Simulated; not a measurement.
# NiEr, r2SCAN: a self-consistent calculation at fixed positions

Program: an electronic-structure code (development build), plane waves with its own PAW datasets. The cell is a known structure type with other elements put in, at an estimated volume. It was generated, and needn't be a real material.

## Input

Lengths are in Å, energies in eV and positions fractional. Keys for the starting density, mixing and convergence are left out.

```yaml
crystal:
  lattice:
    - [3.372835, 0.0, 0.0]
    - [0.0, 3.372835, 0.0]
    - [0.0, 0.0, 3.372835]
  atoms:
    - { symbol: Ni, position: [0.0, 0.0, 0.0] }
    - { symbol: Er, position: [0.5, 0.5, 0.5] }
kpoints:
  mp_grid: { grid: [5, 5, 5], shift: [0.5, 0.5, 0.5] }
magnetization:
  spin_polarized: false
scf:
  occupations: { method: fermi_dirac }
  lower_state_search: standard
hamiltonian:
  pseudopotentials: { kind: paw }
  xc: r2scan
basis:
  ecutwfc: 500
```

## Result

- Free energy: -17942.3822 eV per cell, -8971.1911 eV per atom (its zero depends on the PAW datasets)
- Energy extrapolated to zero smearing: -17942.1807 eV per cell
- Valence electrons: 40
- k-points at the start of the run: 63 (the crystal's symmetry wasn't imposed)
- Spin: not polarised

Electrons near each atom are the smooth valence density's integral over a sphere (radii in Å: Ni 1.38, Er 1.40). The spheres may overlap, only waves up to 11 Å⁻¹ are summed, and the values aren't ionic charges.

| Atom | Electrons |
|---|---|
| Ni 1 | 17.50 |
| Er 2 | 20.04 |

Long-wave Fourier components of the smooth valence density, as the integral over the cell of the density times exp(-iG·r), in electrons:

| h k l | d, Å | Re | Im |
|---|---|---|---|
| 0 0 1 | 3.373 | -1.15 | 0.00 |
| 0 1 0 | 3.373 | -1.15 | 0.00 |
| 1 0 0 | 3.373 | -1.15 | 0.00 |
| 0 1 1 | 2.385 | 24.2 | 0.00 |
| 0 1 -1 | 2.385 | 24.2 | 0.00 |
| 1 0 1 | 2.385 | 24.2 | 0.00 |
| 1 0 -1 | 2.385 | 24.2 | 0.00 |
| 1 1 0 | 2.385 | 24.2 | 0.00 |
| 1 -1 0 | 2.385 | 24.2 | 0.00 |
| 1 1 1 | 1.947 | 0.24 | 0.00 |
| 1 1 -1 | 1.947 | 0.24 | 0.00 |
| 1 -1 1 | 1.947 | 0.24 | 0.00 |
| 1 -1 -1 | 1.947 | 0.24 | 0.00 |
| 0 0 2 | 1.686 | 17.1 | 0.00 |

This state isn't known to be the ground state. Spin polarisation was switched off, and a magnetic state may lie much lower.
